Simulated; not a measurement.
# Ca2O2Ni, LDA with spin-orbit coupling: a self-consistent calculation at fixed positions

Program: an electronic-structure code (development build), plane waves with its own PAW datasets. The cell is a known structure type with other elements put in, at an estimated volume. It was generated, and needn't be a real material.

## Input

Lengths are in Å, energies in eV and positions fractional. Keys for the starting density, mixing and convergence are left out.

```yaml
crystal:
  lattice:
    - [0.0, 3.234777, 0.0]
    - [4.13637, 0.0, 0.0]
    - [2.068185, 1.617389, -5.309112]
  atoms:
    - { symbol: Ca, position: [0.7187, 0.7187, 0.5626] }
    - { symbol: Ca, position: [0.2813, 0.2813, 0.4374] }
    - { symbol: O, position: [0.6427, 0.1427, 0.7146] }
    - { symbol: O, position: [0.3573, 0.8573, 0.2854] }
    - { symbol: Ni, position: [0.0, 0.0, 0.0], spin: 2, spin_axis: [0.34919, 0.27308, -0.89638] }
kpoints:
  mp_grid: { grid: [6, 5, 4], shift: [0.5, 0.0, 0.5] }
magnetization:
  noncollinear: true
  spin_orbit: true
scf:
  occupations: { method: cold, width: 0.0203 }
hamiltonian:
  pseudopotentials: { kind: paw_fr }
  xc: lda
basis:
  ecutwfc: 420
```

## Result

- Free energy: -10430.3447 eV per cell, -2086.0689 eV per atom (its zero depends on the PAW datasets)
- Energy extrapolated to zero smearing: -10430.3447 eV per cell
- Valence electrons: 50
- k-points at the start of the run: 60
- Spin: spinor wavefunctions
- Total spin moment of the cell: about (0.2, 0.0, 0.0) μB

Electrons near each atom are the smooth valence density's integral over a sphere (radii in Å: Ca 1.40, O 0.95, Ni 1.38). The spheres may overlap, only waves up to 11 Å⁻¹ are summed, and the values aren't ionic charges. The spin moments are the program's own, under a smooth weight round each atom that overlaps its neighbours', so an atom can show some of a neighbour's spin and they needn't add up to the total.

| Atom | Electrons | Spin moment (x, y, z), μB |
|---|---|---|
| Ca 1 | 9.09 | -0.05, 0.00, 0.00 |
| Ca 2 | 9.09 | -0.05, 0.00, 0.00 |
| O 3 | 5.68 | 0.03, 0.00, 0.00 |
| O 4 | 5.68 | 0.03, 0.00, 0.00 |
| Ni 5 | 17.31 | 0.50, 0.01, -0.05 |

Long-wave Fourier components of the smooth valence density, as its integral over the cell times exp(-iG·r), in electrons:

| h k l | d, Å | Re | Im |
|---|---|---|---|
| 0 0 1 | 5.309 | -0.84 | 0.00 |
| 0 1 0 | 3.854 | 18.7 | 0.00 |
| 0 1 1 | 3.854 | 18.7 | 0.00 |
| 1 0 1 | 3.094 | 5.88 | 0.00 |
| 1 0 0 | 3.094 | 5.88 | 0.00 |
| 0 1 2 | 2.689 | 10.9 | 0.00 |
| 0 1 -1 | 2.689 | 10.9 | 0.00 |
| 0 0 2 | 2.655 | 12.7 | 0.00 |
| 1 1 1 | 2.548 | 14.3 | 0.00 |
| 1 -1 0 | 2.548 | 14.3 | 0.00 |
| 1 0 2 | 2.388 | 23.9 | 0.00 |
| 1 0 -1 | 2.388 | 23.9 | 0.00 |
| 1 1 2 | 2.297 | 5.31 | 0.00 |
| 1 -1 1 | 2.297 | 5.31 | 0.00 |

This state isn't known to be the ground state.
